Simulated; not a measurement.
# NaBiCs2Cl6, a composed functional: a self-consistent calculation at fixed positions

Program: an electronic-structure code (development build), plane waves with its own PAW datasets. The cell is strained, with displaced atoms. It was generated, and needn't be a real material.

## Input

Lengths are in Å, energies in eV and positions fractional. Keys for the starting density, mixing and convergence are left out.

```yaml
crystal:
  lattice:
    - [0.064921, 5.42887, 5.505921]
    - [5.565233, 0.038744, 5.532097]
    - [5.4265, 5.316314, 0.177477]
  atoms:
    - { symbol: Na, position: [0.035285, 0.977285, 0.012808] }
    - { symbol: Bi, position: [0.514486, 0.503381, 0.47504] }
    - { symbol: Cs, position: [0.251482, 0.258735, 0.202427] }
    - { symbol: Cs, position: [0.732371, 0.810149, 0.724994] }
    - { symbol: Cl, position: [0.702311, 0.284462, 0.279859] }
    - { symbol: Cl, position: [0.283775, 0.738017, 0.24804] }
    - { symbol: Cl, position: [0.214868, 0.754408, 0.715019] }
    - { symbol: Cl, position: [0.677737, 0.220405, 0.803089] }
    - { symbol: Cl, position: [0.22336, 0.246197, 0.788342] }
    - { symbol: Cl, position: [0.746053, 0.728174, 0.307298] }
kpoints:
  mp_grid: { grid: [3, 3, 3], shift: [0.5, 0.5, 0.5] }
magnetization:
  spin_polarized: false
scf:
  occupations: { method: fermi_dirac }
  lower_state_search: "off"
hamiltonian:
  pseudopotentials: { kind: paw }
  xc: { exchange: r2scan, correlation: pbesol }
basis:
  ecutwfc: 500
```

## Result

- Free energy: -31844.8543 eV per cell, -3184.4854 eV per atom (its zero depends on the PAW datasets)
- Energy extrapolated to zero smearing: -31844.8543 eV per cell
- Valence electrons: 84
- k-points at the start of the run: 14
- Spin: not polarised

Electrons near each atom are the smooth valence density's integral over a sphere (radii in Å: Na 1.40, Bi 1.40, Cs 1.40, Cl 1.28). The spheres may overlap, only waves up to 11 Å⁻¹ are summed, and the values aren't ionic charges.

| Atom | Electrons |
|---|---|
| Na 1 | 8.27 |
| Bi 2 | 12.81 |
| Cs 3 | 6.69 |
| Cs 4 | 6.69 |
| Cl 5 | 6.40 |
| Cl 6 | 6.34 |
| Cl 7 | 6.27 |
| Cl 8 | 6.28 |
| Cl 9 | 6.27 |
| Cl 10 | 6.28 |

Long-wave Fourier components of the smooth valence density, as the integral over the cell of the density times exp(-iG·r), in electrons:

| h k l | d, Å | Re | Im |
|---|---|---|---|
| 1 1 1 | 6.359 | -11.6 | -2.68 |
| 0 1 0 | 6.298 | -3.41 | 1.07 |
| 1 0 0 | 6.261 | -8.76 | -1.40 |
| 0 0 1 | 6.088 | -4.22 | -2.16 |
| 0 1 1 | 5.460 | 19.4 | 0.19 |
| 1 1 0 | 5.426 | 17.8 | 2.30 |
| 1 0 1 | 5.351 | 18.2 | -3.66 |
| 1 2 1 | 3.923 | 15.9 | 0.92 |
| 2 1 1 | 3.865 | 16.4 | 0.11 |
| 1 -1 0 | 3.850 | 16.4 | -4.22 |
| 1 1 2 | 3.795 | 15.4 | -1.96 |
| 1 0 -1 | 3.778 | 15.4 | -8.40 |
| 0 1 -1 | 3.757 | 16.0 | -11.1 |
| 2 2 1 | 3.326 | -7.51 | -3.57 |

This state isn't known to be the ground state.
